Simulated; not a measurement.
# RbLuZn2, PBE: a self-consistent calculation at fixed positions

Program: an electronic-structure code (development build), plane waves with its own PAW datasets. The cell is a known structure type with other elements put in, at an estimated volume. It was generated, and needn't be a real material.

## Input

Lengths are in Å, energies in eV and positions fractional. Keys for the starting density, mixing and convergence are left out.

```yaml
crystal:
  lattice:
    - [3.602229, 0.0, 0.0]
    - [-1.801114, 3.119625, 0.0]
    - [0.0, -2.079747, 6.763004]
  atoms:
    - { symbol: Rb, position: [0.0, 0.0, 0.0] }
    - { symbol: Lu, position: [0.5, 0.0, 0.5] }
    - { symbol: Zn, position: [0.223, 0.446, 0.669] }
    - { symbol: Zn, position: [0.777, 0.554, 0.331] }
kpoints:
  mp_grid: { grid: [6, 6, 3], shift: [0.0, 0.0, 0.5] }
magnetization:
  spin_polarized: false
scf:
  occupations: { method: gaussian, width: 0.0355 }
  lower_state_search: "off"
hamiltonian:
  pseudopotentials: { kind: paw }
  xc: pbe
basis:
  ecutwfc: 420
```

## Result

- Free energy: -24632.0743 eV per cell, -6158.0186 eV per atom (its zero depends on the PAW datasets)
- Energy extrapolated to zero smearing: -24632.0735 eV per cell
- Valence electrons: 58
- k-points at the start of the run: 34
- Spin: not polarised

Electrons near each atom are the smooth valence density's integral over a sphere (radii in Å: Rb 1.40, Lu 1.40, Zn 1.40). The spheres may overlap, only waves up to 11 Å⁻¹ are summed, and the values aren't ionic charges.

| Atom | Electrons |
|---|---|
| Rb 1 | 7.64 |
| Lu 2 | 23.70 |
| Zn 3 | 11.86 |
| Zn 4 | 11.86 |

Long-wave Fourier components of the smooth valence density, as its integral over the cell times exp(-iG·r), in electrons:

| h k l | d, Å | Re | Im |
|---|---|---|---|
| 0 0 1 | 6.763 | -26.3 | 0.00 |
| 0 0 2 | 3.381 | 13.7 | 0.00 |
| 0 1 -1 | 3.083 | -10.2 | 0.00 |
| 1 0 0 | 3.083 | -10.2 | 0.00 |
| 1 -1 0 | 3.083 | -10.2 | 0.00 |
| 0 1 0 | 2.982 | 5.44 | 0.00 |
| 1 0 -1 | 2.982 | 5.44 | 0.00 |
| 1 -1 1 | 2.982 | 5.44 | 0.00 |
| 0 1 -2 | 2.657 | 31.5 | 0.00 |
| 1 0 1 | 2.657 | 31.5 | 0.00 |
| 1 -1 -1 | 2.657 | 31.5 | 0.00 |
| 0 1 1 | 2.473 | -0.91 | 0.00 |
| 1 0 -2 | 2.473 | -0.90 | 0.00 |
| 1 -1 2 | 2.473 | -0.90 | 0.00 |

This state isn't known to be the ground state.
